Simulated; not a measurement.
# Tb3Mn3GaSn2, PBE: a self-consistent calculation at fixed positions

Program: an electronic-structure code (development build), plane waves with its own PAW datasets. The cell is a known structure type with other elements put in, then strained and with its atoms displaced. It was generated, and needn't be a real material.

## Input

Lengths are in Å, energies in eV and positions fractional. Keys for the starting density, mixing and convergence are left out.

```yaml
crystal:
  lattice:
    - [7.100069, 0.009528, -0.053099]
    - [-3.541783, 6.218023, 0.085694]
    - [-0.032467, 0.041758, 4.277681]
  atoms:
    - { symbol: Tb, position: [0.617693, 0.058965, 0.451163] }
    - { symbol: Tb, position: [0.425166, 0.432595, 0.501278] }
    - { symbol: Tb, position: [0.986129, 0.535668, 0.538882] }
    - { symbol: Mn, position: [0.253332, 0.985594, 0.993412] }
    - { symbol: Mn, position: [0.746611, 0.779094, 0.958522] }
    - { symbol: Mn, position: [0.999543, 0.262763, 0.016821] }
    - { symbol: Ga, position: [0.99906, 0.031763, 0.458215] }
    - { symbol: Sn, position: [0.297871, 0.632526, 0.012419] }
    - { symbol: Sn, position: [0.682775, 0.343841, 0.03446] }
kpoints:
  mp_grid: { grid: [3, 3, 4], shift: [0.0, 0.5, 0.0] }
magnetization:
  spin_polarized: false
scf:
  occupations: { method: fermi_dirac }
  lower_state_search: "off"
hamiltonian:
  pseudopotentials: { kind: paw }
  xc: pbe
basis:
  ecutwfc: 420
```

## Result

- Free energy: -57340.7299 eV per cell, -6371.1922 eV per atom (its zero depends on the PAW datasets)
- Energy extrapolated to zero smearing: -57339.4606 eV per cell
- Valence electrons: 143
- k-points at the start of the run: 19
- Spin: not polarised

Electrons near each atom are the smooth valence density's integral over a sphere (radii in Å: Tb 1.40, Mn 1.40, Ga 1.40, Sn 1.40). The spheres may overlap, only waves up to 11 Å⁻¹ are summed, and the values aren't ionic charges.

| Atom | Electrons |
|---|---|
| Tb 1 | 17.07 |
| Tb 2 | 16.95 |
| Tb 3 | 17.08 |
| Mn 4 | 14.11 |
| Mn 5 | 14.10 |
| Mn 6 | 14.60 |
| Ga 7 | 12.06 |
| Sn 8 | 12.63 |
| Sn 9 | 12.72 |

Long-wave Fourier components of the smooth valence density, as its integral over the cell times exp(-iG·r), in electrons:

| h k l | d, Å | Re | Im |
|---|---|---|---|
| 0 1 0 | 6.222 | -4.21 | -11.6 |
| 1 0 0 | 6.174 | 5.83 | 4.71 |
| 1 -1 0 | 6.159 | -5.02 | 7.06 |
| 0 0 1 | 4.277 | 4.66 | -4.27 |
| 1 1 0 | 3.586 | 5.47 | 3.25 |
| 1 -2 0 | 3.577 | 4.34 | -10.0 |
| 0 1 1 | 3.557 | -3.58 | 2.11 |
| 1 -1 -1 | 3.551 | -2.64 | -3.27 |
| 2 -1 0 | 3.550 | -4.48 | 3.81 |
| 1 0 -1 | 3.522 | 1.92 | -7.72 |
| 1 0 1 | 3.510 | 4.16 | -1.40 |
| 0 1 -1 | 3.493 | 12.2 | 15.4 |
| 1 -1 1 | 3.476 | 3.19 | 1.99 |
| 0 2 0 | 3.111 | 22.1 | -1.04 |

This state isn't known to be the ground state.
